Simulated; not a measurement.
# EuIn2Te4, a composed functional: a self-consistent calculation at fixed positions

Program: an electronic-structure code (development build), plane waves with its own PAW datasets. The cell is a known structure type with other elements put in, at an estimated volume. It was generated, and needn't be a real material.

## Input

Lengths are in Å, energies in eV and positions fractional. Keys for the starting density, mixing and convergence are left out.

```yaml
crystal:
  lattice:
    - [0.0, 6.361805, 0.0]
    - [6.361805, 0.0, 0.0]
    - [3.180902, 3.180902, -6.357191]
  atoms:
    - { symbol: Eu, position: [0.0, 0.0, 0.0] }
    - { symbol: In, position: [0.5, 0.5, 0.0] }
    - { symbol: In, position: [0.75, 0.25, 0.5] }
    - { symbol: Te, position: [0.37, 0.39, 0.74] }
    - { symbol: Te, position: [0.61, 0.11, 0.26] }
    - { symbol: Te, position: [0.89, 0.87, 0.74] }
    - { symbol: Te, position: [0.13, 0.63, 0.26] }
kpoints:
  mp_grid: { grid: [3, 3, 3], shift: [0.0, 0.0, 0.0] }
magnetization:
  spin_polarized: false
scf:
  occupations: { method: fermi_dirac, width: 0.1261 }
  lower_state_search: "off"
hamiltonian:
  pseudopotentials: { kind: paw }
  xc:
    exchange: { pbe: { weight: 1.0, kappa: 0.814, mu: 0.2508 } }
    correlation: pbe
basis:
  ecutwfc: 420
```

## Result

- Free energy: -48076.6526 eV per cell, -6868.0932 eV per atom (its zero depends on the PAW datasets)
- Energy extrapolated to zero smearing: -48076.0386 eV per cell
- Valence electrons: 107
- k-points at the start of the run: 6
- Spin: not polarised

Electrons near each atom are the smooth valence density's integral over a sphere (radii in Å: Eu 1.40, In 1.40, Te 1.40). The spheres may overlap, only waves up to 11 Å⁻¹ are summed, and the values aren't ionic charges.

| Atom | Electrons |
|---|---|
| Eu 1 | 15.01 |
| In 2 | 11.48 |
| In 3 | 11.47 |
| Te 4 | 14.24 |
| Te 5 | 14.24 |
| Te 6 | 14.24 |
| Te 7 | 14.24 |

Long-wave Fourier components of the smooth valence density, as its integral over the cell times exp(-iG·r), in electrons:

| h k l | d, Å | Re | Im |
|---|---|---|---|
| 0 0 1 | 6.357 | 11.0 | 0.00 |
| 0 1 0 | 5.689 | 3.22 | -8.27 |
| 0 1 1 | 5.689 | 3.22 | 8.27 |
| 1 0 0 | 5.689 | 3.22 | 8.27 |
| 1 0 1 | 5.689 | 3.22 | -8.27 |
| 1 1 1 | 4.498 | 12.5 | 0.00 |
| 1 -1 0 | 4.498 | 12.5 | 0.00 |
| 1 1 2 | 3.672 | 28.8 | -43.9 |
| 1 -1 1 | 3.672 | 28.8 | 43.9 |
| 1 -1 -1 | 3.672 | 28.8 | -43.9 |
| 1 1 0 | 3.672 | 28.8 | 43.9 |
| 0 1 2 | 3.527 | 2.53 | -10.1 |
| 1 0 2 | 3.527 | 2.53 | 10.1 |
| 0 1 -1 | 3.527 | 2.53 | 10.1 |

This state isn't known to be the ground state.
